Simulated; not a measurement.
# NC, r2SCAN: a self-consistent calculation at fixed positions

Program: an electronic-structure code (development build), plane waves with its own PAW datasets. The system is an isolated atom, molecule or cluster in a periodic box.

## Input

Lengths are in Å, energies in eV and positions fractional. Keys for the starting density, mixing and convergence are left out.

```yaml
crystal:
  lattice:
    - [8.872868, 0.0, 0.0]
    - [0.0, 10.033659, 0.0]
    - [0.0, 0.0, 9.650396]
  atoms:
    - { symbol: "N", position: [0.500079699, 0.447703896, 0.556564464], spin: 0.5 }
    - { symbol: C, position: [0.499920301, 0.552296104, 0.443435536], spin: 0.5 }
kpoints:
  mp_grid: { grid: [1, 1, 1], shift: [0.0, 0.0, 0.0] }
magnetization:
  spin_polarized: true
scf:
  occupations: { method: fermi_dirac }
hamiltonian:
  pseudopotentials: { kind: paw }
  xc: r2scan
basis:
  ecutwfc: 500
```

## Result

- Free energy: -628.9034 eV per cell, -314.4517 eV per atom (its zero depends on the PAW datasets)
- Energy extrapolated to zero smearing: -628.9025 eV per cell
- Valence electrons: 9
- k-points at the start of the run: 1
- Spin: collinear
- Total spin moment of the cell: about 1.0 μB

Electrons near each atom are the smooth valence density's integral over a sphere (radii in Å: N 1.02, C 1.06). The spheres may overlap, only waves up to 11 Å⁻¹ are summed, and the values aren't ionic charges. The spin moments are the program's own, from other spheres that don't overlap.

| Atom | Electrons | Spin moment, μB |
|---|---|---|
| N 1 | 4.47 | 0.47 |
| C 2 | 3.31 | 0.03 |

Long-wave Fourier components of the smooth valence density, as its integral over the cell times exp(-iG·r), in electrons:

| h k l | d, Å | Re | Im |
|---|---|---|---|
| 0 1 0 | 10.034 | -8.07 | -0.36 |
| 0 0 1 | 9.650 | -7.95 | 0.39 |
| 1 0 0 | 8.873 | -8.43 | 0.00 |
| 0 1 1 | 6.955 | 8.15 | -0.03 |
| 0 1 -1 | 6.955 | 6.14 | 0.74 |
| 1 1 0 | 6.647 | 7.52 | 0.36 |
| 1 -1 0 | 6.647 | 7.61 | -0.36 |
| 1 0 1 | 6.532 | 7.41 | -0.39 |
| 1 0 -1 | 6.532 | 7.51 | 0.39 |
| 1 1 1 | 5.474 | -7.56 | 0.03 |
| 1 1 -1 | 5.474 | -5.77 | -0.73 |
| 1 -1 1 | 5.474 | -5.77 | 0.73 |
| 1 -1 -1 | 5.474 | -7.74 | -0.03 |
| 0 2 0 | 5.017 | 5.76 | 0.70 |

This state isn't known to be the ground state.
